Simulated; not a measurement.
# Ni2P2, r2SCAN: a self-consistent calculation at fixed positions

Program: an electronic-structure code (development build), plane waves with its own PAW datasets. The cell is a known structure type with other elements put in, at an estimated volume. It was generated, and needn't be a real material.

## Input

Lengths are in Å, energies in eV and positions fractional. Keys for the starting density, mixing and convergence are left out.

```yaml
crystal:
  lattice:
    - [2.60761357, 2.60761357, 0.0]
    - [-2.60761357, 2.60761357, 0.0]
    - [0.0, 0.0, 5.21522714]
  atoms:
    - { symbol: Ni, position: [0.0, 0.0, 0.0], spin: 3.0 }
    - { symbol: Ni, position: [0.5, 0.5, 0.5], spin: 3.0 }
    - { symbol: P, position: [0.5, 0.0, 0.25] }
    - { symbol: P, position: [0.0, 0.5, 0.75] }
kpoints:
  mp_grid: { grid: [5, 5, 4], shift: [0.5, 0.5, 0.5] }
magnetization:
  spin_polarized: true
scf:
  occupations: { method: fermi_dirac }
hamiltonian:
  pseudopotentials: { kind: paw }
  xc: r2scan
basis:
  ecutwfc: 500
```

## Result

- Free energy: -13209.1471 eV per cell, -3302.2868 eV per atom (its zero depends on the PAW datasets)
- Energy extrapolated to zero smearing: -13209.0861 eV per cell
- Valence electrons: 46
- k-points at the start of the run: 12
- Spin: collinear, with every site's spin moment under 0.01 μB

Electrons near each atom are the smooth valence density's integral over a sphere (radii in Å: Ni 1.38, P 1.39). The spheres may overlap, only waves up to 11 Å⁻¹ are summed, and the values aren't ionic charges.

| Atom | Electrons |
|---|---|
| Ni 1 | 17.90 |
| Ni 2 | 17.90 |
| P 3 | 4.66 |
| P 4 | 4.66 |

Long-wave Fourier components of the smooth valence density, as its integral over the cell times exp(-iG·r), in electrons:

| h k l | d, Å | Re | Im |
|---|---|---|---|
| 0 1 1 | 3.011 | 27.2 | -3.45 |
| 0 1 -1 | 3.011 | 27.2 | 3.45 |
| 1 0 1 | 3.011 | 27.2 | 3.45 |
| 1 0 -1 | 3.011 | 27.2 | -3.45 |
| 0 0 2 | 2.608 | 22.8 | 0.00 |
| 1 1 0 | 2.608 | 22.9 | 0.00 |
| 1 -1 0 | 2.608 | 22.9 | 0.00 |
| 0 2 0 | 1.844 | 19.7 | 0.00 |
| 1 1 2 | 1.844 | 19.7 | 0.00 |
| 1 1 -2 | 1.844 | 19.7 | 0.00 |
| 1 -1 2 | 1.844 | 19.7 | 0.00 |
| 1 -1 -2 | 1.844 | 19.7 | 0.00 |
| 2 0 0 | 1.844 | 19.7 | 0.00 |
| 0 1 3 | 1.573 | 16.5 | -0.37 |

This state isn't known to be the ground state.
